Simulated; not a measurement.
# Se6Pt4, a composed functional: a self-consistent calculation at fixed positions

Program: an electronic-structure code (development build), plane waves with its own PAW datasets. The cell is a known structure type with other elements put in, at an estimated volume, with no exact symmetry. It was generated, and needn't be a real material.

## Input

Lengths are in Å, energies in eV and positions fractional. Keys for the starting density, mixing and convergence are left out.

```yaml
crystal:
  lattice:
    - [-0.03661433, 7.11541687, 0.14411658]
    - [5.99526573, -3.58948065, -0.1430498]
    - [3.94588422, -0.15479126, -6.34353961]
  atoms:
    - { symbol: Se, position: [0.752687, 0.344661, 0.997991] }
    - { symbol: Se, position: [0.58007, 0.313483, 0.521269] }
    - { symbol: Se, position: [0.108994, 0.019719, 0.986628] }
    - { symbol: Se, position: [0.927344, 0.995971, 0.494686] }
    - { symbol: Se, position: [0.40569, 0.645195, 0.010903] }
    - { symbol: Se, position: [0.239826, 0.649115, 0.50686] }
    - { symbol: Pt, position: [0.452075, 0.067501, 0.894876] }
    - { symbol: Pt, position: [0.613638, 0.064781, 0.380888] }
    - { symbol: Pt, position: [0.115312, 0.422003, 0.854928] }
    - { symbol: Pt, position: [0.303196, 0.405753, 0.383117] }
kpoints:
  mp_grid: { grid: [3, 4, 3], shift: [0.0, 0.5, 0.0] }
magnetization:
  spin_polarized: false
scf:
  occupations: { method: fermi_dirac, width: 0.0119 }
  lower_state_search: "off"
hamiltonian:
  pseudopotentials: { kind: paw }
  xc: { exchange: { rpw86: 0.51, pbe: 0.49 }, correlation: lyp }
basis:
  ecutwfc: 420
```

## Result

- Free energy: -83110.6882 eV per cell, -8311.0688 eV per atom (its zero depends on the PAW datasets)
- Energy extrapolated to zero smearing: -83110.6860 eV per cell
- Valence electrons: 168
- k-points at the start of the run: 18
- Spin: not polarised

Electrons near each atom are the smooth valence density's integral over a sphere (radii in Å: Se 1.40, Pt 1.40). The spheres may overlap, only waves up to 11 Å⁻¹ are summed, and the values aren't ionic charges.

| Atom | Electrons |
|---|---|
| Se 1 | 15.09 |
| Se 2 | 15.14 |
| Se 3 | 15.00 |
| Se 4 | 14.88 |
| Se 5 | 15.14 |
| Se 6 | 15.34 |
| Pt 7 | 17.09 |
| Pt 8 | 16.96 |
| Pt 9 | 17.15 |
| Pt 10 | 17.05 |

Long-wave Fourier components of the smooth valence density, as its integral over the cell times exp(-iG·r), in electrons:

| h k l | d, Å | Re | Im |
|---|---|---|---|
| 0 0 1 | 6.292 | -1.10 | 3.30 |
| 1 0 0 | 5.846 | -19.2 | -23.1 |
| 1 -1 0 | 5.773 | -18.7 | 16.5 |
| 0 1 1 | 5.707 | 0.98 | -2.80 |
| 1 -1 -1 | 5.239 | -16.4 | -0.35 |
| 1 0 1 | 5.039 | 13.2 | 2.92 |
| 0 1 0 | 5.037 | -0.30 | -30.5 |
| 1 0 -1 | 3.789 | -1.80 | -16.0 |
| 0 1 2 | 3.714 | 26.2 | 3.45 |
| 1 -1 1 | 3.674 | -1.11 | -16.6 |
| 2 -1 0 | 3.555 | 57.3 | -2.45 |
| 1 -2 -1 | 3.492 | -4.24 | -58.6 |
| 1 1 1 | 3.461 | 1.30 | -62.7 |
| 1 -1 -2 | 3.273 | 12.9 | 6.32 |

This state isn't known to be the ground state.
